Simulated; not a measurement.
# Na3F3O3Mo, PBE: a self-consistent calculation at fixed positions

Program: an electronic-structure code (development build), plane waves with its own PAW datasets. The cell matches entry 1532726 of the Crystallography Open Database, at 1.019 times its volume per atom.

## Input

Lengths are in Å, energies in eV and positions fractional. Keys for the starting density, mixing and convergence are left out.

```yaml
crystal:
  lattice:
    - [5.87390468, 0.0, 0.0]
    - [3.14150968, 4.96323715, 0.0]
    - [3.14150968, 1.72949053, 4.65215504]
  atoms:
    - { symbol: Na, position: [0.7725, 0.7725, 0.7725] }
    - { symbol: F, position: [0.6474, 0.1754, 0.868] }
    - { symbol: F, position: [0.868, 0.6474, 0.1754] }
    - { symbol: F, position: [0.1754, 0.868, 0.6474] }
    - { symbol: O, position: [0.3081, 0.7458, 0.0994] }
    - { symbol: O, position: [0.0994, 0.3081, 0.7458] }
    - { symbol: O, position: [0.7458, 0.0994, 0.3081] }
    - { symbol: Mo, position: [0.0, 0.0, 0.0], spin: 2.0 }
    - { symbol: Na, position: [0.2651, 0.2651, 0.2651] }
    - { symbol: Na, position: [0.49, 0.49, 0.49] }
kpoints:
  mp_grid: { grid: [4, 4, 4], shift: [0.0, 0.0, 0.0] }
magnetization:
  spin_polarized: true
scf:
  occupations: { method: fermi_dirac }
hamiltonian:
  pseudopotentials: { kind: paw }
  xc: pbe
basis:
  ecutwfc: 420
```

## Result

- Free energy: -13551.3220 eV per cell, -1355.1322 eV per atom (its zero depends on the PAW datasets)
- Energy extrapolated to zero smearing: -13551.3220 eV per cell
- Valence electrons: 80
- k-points at the start of the run: 14
- Spin: collinear, with every site's spin moment under 0.01 μB

Electrons near each atom are the smooth valence density's integral over a sphere (radii in Å: Na 1.40, F 0.96, O 0.95, Mo 1.40). The spheres may overlap, only waves up to 11 Å⁻¹ are summed, and the values aren't ionic charges.

| Atom | Electrons |
|---|---|
| Na 1 | 8.37 |
| F 2 | 6.73 |
| F 3 | 6.73 |
| F 4 | 6.73 |
| O 5 | 5.72 |
| O 6 | 5.72 |
| O 7 | 5.72 |
| Mo 8 | 13.94 |
| Na 9 | 8.34 |
| Na 10 | 8.40 |

Long-wave Fourier components of the smooth valence density, as its integral over the cell times exp(-iG·r), in electrons:

| h k l | d, Å | Re | Im |
|---|---|---|---|
| 1 1 1 | 4.879 | 4.22 | 3.49 |
| 0 0 1 | 4.652 | 8.67 | 0.80 |
| 1 0 0 | 4.652 | 8.67 | 0.80 |
| 0 1 0 | 4.652 | 8.67 | 0.80 |
| 1 0 1 | 4.075 | 8.54 | 8.60 |
| 1 1 0 | 4.075 | 8.54 | 8.60 |
| 0 1 1 | 4.075 | 8.54 | 8.60 |
| 1 1 2 | 2.933 | 20.3 | -5.95 |
| 1 2 1 | 2.933 | 20.3 | -5.95 |
| 2 1 1 | 2.933 | 20.3 | -5.95 |
| 0 1 -1 | 2.833 | 14.9 | -1.94 |
| 1 0 -1 | 2.833 | 14.9 | 1.94 |
| 1 -1 0 | 2.833 | 14.9 | -1.94 |
| 1 2 2 | 2.514 | -1.23 | -4.51 |

This state isn't known to be the ground state.
